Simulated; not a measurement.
# Cl6HfTe4, r2SCAN: a self-consistent calculation at fixed positions

Program: an electronic-structure code (development build), plane waves with its own PAW datasets. The cell is strained, with displaced atoms. It was generated, and needn't be a real material.

## Input

Lengths are in Å, energies in eV and positions fractional. Keys for the starting density, mixing and convergence are left out.

```yaml
crystal:
  lattice:
    - [6.84853, 0.001425, 0.012835]
    - [0.634556, 6.769186, -0.047691]
    - [1.980216, 1.948524, 7.331683]
  atoms:
    - { symbol: Cl, position: [0.121301, 0.652254, 0.111189] }
    - { symbol: Cl, position: [0.880774, 0.34959, 0.895182] }
    - { symbol: Hf, position: [0.999837, 0.007395, 0.997104] }
    - { symbol: Cl, position: [0.21806, 0.029352, 0.692261] }
    - { symbol: Cl, position: [0.782971, 0.980018, 0.309444] }
    - { symbol: Cl, position: [0.263412, 0.124421, 0.074086] }
    - { symbol: Cl, position: [0.727436, 0.873828, 0.906555] }
    - { symbol: Te, position: [0.512347, 0.423841, 0.279204] }
    - { symbol: Te, position: [0.502035, 0.576463, 0.715751] }
    - { symbol: Te, position: [0.268388, 0.681268, 0.4609] }
    - { symbol: Te, position: [0.724189, 0.313955, 0.539441] }
kpoints:
  mp_grid: { grid: [3, 3, 3], shift: [0.5, 0.5, 0.0] }
magnetization:
  spin_polarized: false
scf:
  occupations: { method: methfessel_paxton, width: 0.0163 }
  lower_state_search: "off"
hamiltonian:
  pseudopotentials: { kind: paw }
  xc: r2scan
basis:
  ecutwfc: 500
```

## Result

- Free energy: -50225.8528 eV per cell, -4565.9866 eV per atom (its zero depends on the PAW datasets)
- Energy extrapolated to zero smearing: -50225.8528 eV per cell
- Valence electrons: 132
- k-points at the start of the run: 14
- Spin: not polarised

Electrons near each atom are the smooth valence density's integral over a sphere (radii in Å: Cl 1.28, Hf 1.40, Te 1.40). The spheres may overlap, only waves up to 11 Å⁻¹ are summed, and the values aren't ionic charges.

| Atom | Electrons |
|---|---|
| Cl 1 | 6.24 |
| Cl 2 | 6.28 |
| Hf 3 | 24.00 |
| Cl 4 | 6.26 |
| Cl 5 | 6.25 |
| Cl 6 | 6.31 |
| Cl 7 | 6.24 |
| Te 8 | 13.96 |
| Te 9 | 13.96 |
| Te 10 | 13.93 |
| Te 11 | 13.97 |

Long-wave Fourier components of the smooth valence density, as its integral over the cell times exp(-iG·r), in electrons:

| h k l | d, Å | Re | Im |
|---|---|---|---|
| 0 0 1 | 7.342 | 6.57 | 0.86 |
| 1 0 0 | 6.621 | 1.65 | 1.07 |
| 0 1 0 | 6.554 | 1.01 | -1.46 |
| 0 1 1 | 5.640 | 32.8 | -0.22 |
| 1 0 1 | 5.632 | 30.3 | -0.55 |
| 1 1 1 | 4.816 | 12.9 | -3.22 |
| 1 1 0 | 4.725 | 60.9 | -1.41 |
| 1 -1 0 | 4.594 | 21.8 | 0.18 |
| 1 0 -1 | 4.419 | 38.2 | -0.39 |
| 0 1 -1 | 4.376 | 34.8 | -2.09 |
| 1 -1 -1 | 3.910 | 35.6 | -0.45 |
| 1 -1 1 | 3.878 | 26.4 | 2.34 |
| 0 0 2 | 3.671 | 18.2 | 0.58 |
| 0 1 2 | 3.611 | 19.7 | 0.00 |

This state isn't known to be the ground state.
